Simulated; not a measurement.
# LiS4, revPBE0: a self-consistent calculation at fixed positions

Program: an electronic-structure code (development build), plane waves with its own PAW datasets. The system is an isolated atom, molecule or cluster in a periodic box.

## Input

Lengths are in Å, energies in eV and positions fractional. Keys for the starting density, mixing and convergence are left out.

```yaml
crystal:
  lattice:
    - [13.433024, 0.0, 0.0]
    - [0.0, 14.159312, 0.0]
    - [0.0, 0.0, 13.625119]
  atoms:
    - { symbol: Li, position: [0.495802315, 0.503102166, 0.501513497] }
    - { symbol: S, position: [0.398301196, 0.481486523, 0.392685698] }
    - { symbol: S, position: [0.572620487, 0.377870733, 0.451647837] }
    - { symbol: S, position: [0.601698804, 0.516559673, 0.607314302] }
    - { symbol: S, position: [0.420045899, 0.622129267, 0.551127799] }
kpoints:
  mp_grid: { grid: [1, 1, 1], shift: [0, 0, 0] }
magnetization:
  spin_polarized: false
scf:
  occupations: { method: fermi_dirac }
hamiltonian:
  pseudopotentials: { kind: paw }
  xc: revpbe0
total_charge: -1
basis:
  ecutwfc: 420
```

## Result

- Free energy: -3820.4987 eV per cell, -764.0997 eV per atom (its zero depends on the PAW datasets)
- Valence electrons: 28
- k-points at the start of the run: 1
- Spin: not polarised

Electrons near each atom are the smooth valence density's integral over a sphere (radii in Å: Li 1.40, S 1.32). The spheres may overlap, only waves up to 11 Å⁻¹ are summed, and the values aren't ionic charges.

| Atom | Electrons |
|---|---|
| Li 1 | 4.21 |
| S 2 | 4.93 |
| S 3 | 4.92 |
| S 4 | 4.92 |
| S 5 | 4.95 |

Long-wave Fourier components of the smooth valence density, as its integral over the cell times exp(-iG·r), in electrons:

| h k l | d, Å | Re | Im |
|---|---|---|---|
| 0 1 0 | 14.159 | -23.4 | 0.00 |
| 0 0 1 | 13.625 | -23.5 | 0.14 |
| 1 0 0 | 13.433 | -23.0 | -0.33 |
| 0 1 1 | 9.818 | 16.2 | -0.10 |
| 0 1 -1 | 9.818 | 22.7 | 0.11 |
| 1 1 0 | 9.745 | 22.0 | 0.31 |
| 1 -1 0 | 9.745 | 16.3 | 0.17 |
| 1 0 1 | 9.566 | 16.9 | 0.21 |
| 1 0 -1 | 9.566 | 22.1 | 0.37 |
| 1 1 1 | 7.926 | -13.2 | -0.12 |
| 1 1 -1 | 7.926 | -24.2 | -0.45 |
| 1 -1 1 | 7.926 | -13.1 | -0.19 |
| 1 -1 -1 | 7.926 | -13.5 | -0.10 |
| 0 2 0 | 7.080 | 13.2 | 0.01 |

This state isn't known to be the ground state.
